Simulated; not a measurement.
# CdAu, PBE: a self-consistent calculation at fixed positions

Program: an electronic-structure code (development build), plane waves with its own PAW datasets. The system is an isolated atom, molecule or cluster in a periodic box.

## Input

Lengths are in Å, energies in eV and positions fractional. Keys for the starting density, mixing and convergence are left out.

```yaml
crystal:
  lattice:
    - [10.110883, 0.0, 0.0]
    - [0.0, 11.275204, 0.0]
    - [0.0, 0.0, 6.361222]
  atoms:
    - { symbol: Cd, position: [0.529519, 0.450347, 0.112966] }
    - { symbol: Au, position: [0.347675, 0.275936, 0.210316] }
kpoints:
  mp_grid: { grid: [1, 1, 1], shift: [0.0, 0.0, 0.0] }
magnetization:
  spin_polarized: false
scf:
  occupations: { method: fermi_dirac }
  lower_state_search: "off"
hamiltonian:
  pseudopotentials: { kind: paw }
  xc: pbe
basis:
  ecutwfc: 420
```

## Result

- Free energy: -21401.1161 eV per cell, -10700.5581 eV per atom (its zero depends on the PAW datasets)
- Energy extrapolated to zero smearing: -21401.0468 eV per cell
- Valence electrons: 39
- k-points at the start of the run: 1
- Spin: not polarised

Electrons near each atom are the smooth valence density's integral over a sphere (radii in Å: Cd 1.40, Au 1.40). The spheres may overlap, only waves up to 11 Å⁻¹ are summed, and the values aren't ionic charges.

| Atom | Electrons |
|---|---|
| Cd 1 | 18.56 |
| Au 2 | 17.64 |

Long-wave Fourier components of the smooth valence density, as its integral over the cell times exp(-iG·r), in electrons:

| h k l | d, Å | Re | Im |
|---|---|---|---|
| 0 1 0 | 11.275 | -21.3 | -24.1 |
| 1 0 0 | 10.111 | -29.3 | -11.4 |
| 1 1 0 | 7.528 | 5.75 | 14.7 |
| 1 -1 0 | 7.528 | 32.0 | -16.5 |
| 0 0 1 | 6.361 | 17.8 | -28.1 |
| 0 2 0 | 5.638 | -1.41 | 15.6 |
| 0 1 1 | 5.540 | -32.4 | 5.36 |
| 0 1 -1 | 5.540 | 5.91 | -21.5 |
| 1 0 1 | 5.384 | -26.0 | 19.3 |
| 1 0 -1 | 5.384 | -4.45 | -21.0 |
| 2 0 0 | 5.055 | 10.6 | 8.85 |
| 1 2 0 | 4.924 | -2.41 | 2.08 |
| 1 -2 0 | 4.924 | -7.23 | 27.4 |
| 1 1 1 | 4.859 | 22.0 | 4.24 |

This state isn't known to be the ground state.
